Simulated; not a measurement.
# NiI3O3, r2SCAN: a self-consistent calculation at fixed positions

Program: an electronic-structure code (development build), plane waves with its own PAW datasets. The system is an isolated atom, molecule or cluster in a periodic box.

## Input

Lengths are in Å, energies in eV and positions fractional. Keys for the starting density, mixing and convergence are left out.

```yaml
crystal:
  lattice:
    - [12.933694, 0.0, 0.0]
    - [0.0, 14.865361, 0.0]
    - [0.0, 0.0, 13.666476]
  atoms:
    - { symbol: Ni, position: [0.509497695, 0.500869657, 0.476167387] }
    - { symbol: I, position: [0.584916218, 0.33879452, 0.51166477] }
    - { symbol: I, position: [0.38939399, 0.487097682, 0.631484886] }
    - { symbol: I, position: [0.434776267, 0.66120548, 0.438649741] }
    - { symbol: O, position: [0.5892961, 0.510146655, 0.368515114] }
    - { symbol: O, position: [0.410423922, 0.450921872, 0.402261108] }
    - { symbol: O, position: [0.61060601, 0.550417406, 0.547252457] }
kpoints:
  mp_grid: { grid: [1, 1, 1], shift: [0.0, 0.0, 0.0] }
magnetization:
  spin_polarized: false
scf:
  occupations: { method: fermi_dirac, width: 0.0162 }
  lower_state_search: "off"
hamiltonian:
  pseudopotentials: { kind: paw }
  xc: r2scan
basis:
  ecutwfc: 500
```

## Result

- Free energy: -30120.7866 eV per cell, -4302.9695 eV per atom (its zero depends on the PAW datasets)
- Energy extrapolated to zero smearing: -30120.7661 eV per cell
- Valence electrons: 87
- k-points at the start of the run: 1
- Spin: not polarised

Electrons near each atom are the smooth valence density's integral over a sphere (radii in Å: Ni 1.38, I 1.40, O 0.95). The spheres may overlap, only waves up to 11 Å⁻¹ are summed, and the values aren't ionic charges.

| Atom | Electrons |
|---|---|
| Ni 1 | 18.69 |
| I 2 | 14.90 |
| I 3 | 14.94 |
| I 4 | 14.91 |
| O 5 | 5.32 |
| O 6 | 5.33 |
| O 7 | 5.34 |

Long-wave Fourier components of the smooth valence density, as its integral over the cell times exp(-iG·r), in electrons:

| h k l | d, Å | Re | Im |
|---|---|---|---|
| 0 1 0 | 14.865 | -69.1 | -0.81 |
| 0 0 1 | 13.666 | -74.8 | -1.68 |
| 1 0 0 | 12.934 | -73.9 | -3.76 |
| 0 1 1 | 10.061 | 64.0 | 0.60 |
| 0 1 -1 | 10.061 | 52.6 | 1.77 |
| 1 1 0 | 9.758 | 67.6 | 4.39 |
| 1 -1 0 | 9.758 | 49.6 | 4.52 |
| 1 0 1 | 9.394 | 68.2 | 3.81 |
| 1 0 -1 | 9.394 | 60.1 | -2.78 |
| 1 1 1 | 7.941 | -69.3 | -4.76 |
| 1 1 -1 | 7.941 | -48.5 | 1.04 |
| 1 -1 1 | 7.941 | -41.5 | -0.64 |
| 1 -1 -1 | 7.941 | -40.8 | -1.65 |
| 0 2 0 | 7.433 | 33.7 | 1.46 |

This state isn't known to be the ground state.
